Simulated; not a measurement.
# NbRu3, r2SCAN: a self-consistent calculation at fixed positions

Program: an electronic-structure code (development build), plane waves with its own PAW datasets. The cell matches entry 2310239 of the Crystallography Open Database, at 0.999 times its volume per atom.

## Input

Lengths are in Å, energies in eV and positions fractional. Keys for the starting density, mixing and convergence are left out.

```yaml
crystal:
  lattice:
    - [3.878729, 0.0, 0.0]
    - [0.0, 3.878729, 0.0]
    - [0.0, 0.0, 3.878729]
  atoms:
    - { symbol: Nb, position: [0.0, 0.0, 0.0] }
    - { symbol: Ru, position: [0.0, 0.5, 0.5] }
    - { symbol: Ru, position: [0.5, 0.0, 0.5] }
    - { symbol: Ru, position: [0.5, 0.5, 0.0] }
kpoints:
  mp_grid: { grid: [5, 5, 5], shift: [0.0, 0.0, 0.0] }
magnetization:
  spin_polarized: false
scf:
  occupations: { method: cold, width: 0.0209 }
  lower_state_search: "off"
hamiltonian:
  pseudopotentials: { kind: paw }
  xc: r2scan
basis:
  ecutwfc: 500
```

## Result

- Free energy: -22236.2750 eV per cell, -5559.0687 eV per atom (its zero depends on the PAW datasets)
- Energy extrapolated to zero smearing: -22236.2748 eV per cell
- Valence electrons: 61
- k-points at the start of the run: 10
- Spin: not polarised

Electrons near each atom are the smooth valence density's integral over a sphere (radii in Å: Nb 1.40, Ru 1.40). The spheres may overlap, only waves up to 11 Å⁻¹ are summed, and the values aren't ionic charges.

| Atom | Electrons |
|---|---|
| Nb 1 | 11.54 |
| Ru 2 | 15.38 |
| Ru 3 | 15.38 |
| Ru 4 | 15.38 |

Long-wave Fourier components of the smooth valence density, as its integral over the cell times exp(-iG·r), in electrons:

| h k l | d, Å | Re | Im |
|---|---|---|---|
| 0 0 1 | 3.879 | -3.12 | 0.00 |
| 0 1 0 | 3.879 | -3.12 | 0.00 |
| 1 0 0 | 3.879 | -3.12 | 0.00 |
| 0 1 1 | 2.743 | -2.78 | 0.00 |
| 0 1 -1 | 2.743 | -2.78 | 0.00 |
| 1 0 1 | 2.743 | -2.78 | 0.00 |
| 1 0 -1 | 2.743 | -2.78 | 0.00 |
| 1 1 0 | 2.743 | -2.78 | 0.00 |
| 1 -1 0 | 2.743 | -2.78 | 0.00 |
| 1 1 1 | 2.239 | 25.0 | 0.00 |
| 1 1 -1 | 2.239 | 25.0 | 0.00 |
| 1 -1 1 | 2.239 | 25.0 | 0.00 |
| 1 -1 -1 | 2.239 | 25.0 | 0.00 |
| 0 0 2 | 1.939 | 19.7 | 0.00 |

This state isn't known to be the ground state.
